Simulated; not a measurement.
# I4Fe12, r2SCAN: a self-consistent calculation at fixed positions

Program: an electronic-structure code (development build), plane waves with its own PAW datasets. The cell is a crystal's, with a point defect. It was generated, and needn't be a real material.

## Input

Lengths are in Å, energies in eV and positions fractional. Keys for the starting density, mixing and convergence are left out.

```yaml
crystal:
  lattice:
    - [-4.71615, 4.725103, 4.742015]
    - [4.710357, -4.715139, 4.726258]
    - [4.69229, 4.691279, -4.732051]
  atoms:
    - { symbol: I, position: [0.488838, 0.496414, 0.490981] }
    - { symbol: I, position: [0.971672, 0.989514, 0.501379] }
    - { symbol: I, position: [0.534332, 0.023608, 0.054332] }
    - { symbol: Fe, position: [0.013206, 0.485176, 0.008655] }
    - { symbol: Fe, position: [0.517367, 0.249065, 0.30773] }
    - { symbol: Fe, position: [0.923937, 0.211775, 0.71838] }
    - { symbol: Fe, position: [0.49165, 0.771441, 0.700592] }
    - { symbol: Fe, position: [0.042651, 0.766247, 0.258026] }
    - { symbol: Fe, position: [0.288121, 0.517187, 0.239986] }
    - { symbol: Fe, position: [0.729706, 0.949651, 0.233533] }
    - { symbol: Fe, position: [0.694767, 0.442874, 0.728178] }
    - { symbol: Fe, position: [0.2413, 0.037844, 0.767497] }
    - { symbol: Fe, position: [0.225493, 0.281161, 0.505531] }
    - { symbol: I, position: [0.218006, 0.750029, 0.971253] }
    - { symbol: Fe, position: [0.759738, 0.724524, 0.489425] }
    - { symbol: Fe, position: [0.787599, 0.275375, 0.036702] }
kpoints:
  mp_grid: { grid: [3, 3, 3], shift: [0.5, 0.0, 0.0] }
magnetization:
  spin_polarized: false
scf:
  occupations: { method: fermi_dirac }
  lower_state_search: "off"
hamiltonian:
  pseudopotentials: { kind: paw }
  xc: r2scan
total_charge: -2
basis:
  ecutwfc: 500
```

## Result

- Free energy: -83874.4766 eV per cell, -5242.1548 eV per atom (its zero depends on the PAW datasets)
- Energy extrapolated to zero smearing: -83873.6606 eV per cell
- Valence electrons: 262
- k-points at the start of the run: 14
- Spin: not polarised

Electrons near each atom are the smooth valence density's integral over a sphere (radii in Å: I 1.40, Fe 1.40). The spheres may overlap, only waves up to 11 Å⁻¹ are summed, and the values aren't ionic charges.

| Atom | Electrons |
|---|---|
| I 1 | 15.92 |
| I 2 | 15.82 |
| I 3 | 15.73 |
| Fe 4 | 16.15 |
| Fe 5 | 15.88 |
| Fe 6 | 15.50 |
| Fe 7 | 15.41 |
| Fe 8 | 15.21 |
| Fe 9 | 15.62 |
| Fe 10 | 16.06 |
| Fe 11 | 15.32 |
| Fe 12 | 15.38 |
| Fe 13 | 15.42 |
| I 14 | 15.30 |
| Fe 15 | 15.77 |
| Fe 16 | 15.40 |

Long-wave Fourier components of the smooth valence density, as its integral over the cell times exp(-iG·r), in electrons:

| h k l | d, Å | Re | Im |
|---|---|---|---|
| 1 0 0 | 6.684 | -2.06 | 6.72 |
| 1 0 -1 | 6.676 | 10.1 | -9.09 |
| 1 -1 0 | 6.670 | -2.37 | 5.89 |
| 0 1 -1 | 6.670 | -5.73 | -2.42 |
| 0 1 0 | 6.668 | -0.71 | -4.85 |
| 0 0 1 | 6.637 | -12.9 | -7.85 |
| 1 1 -1 | 4.734 | -101 | -12.5 |
| 1 -1 1 | 4.708 | -99.6 | 1.80 |
| 1 -1 -1 | 4.701 | -104 | -3.09 |
| 2 0 -1 | 3.865 | -1.71 | -3.62 |
| 2 -1 0 | 3.857 | -9.10 | -3.96 |
| 0 2 -1 | 3.856 | 6.32 | 3.34 |
| 1 1 0 | 3.855 | 15.8 | 8.62 |
| 2 -1 -1 | 3.853 | -17.2 | -2.99 |

This state isn't known to be the ground state.
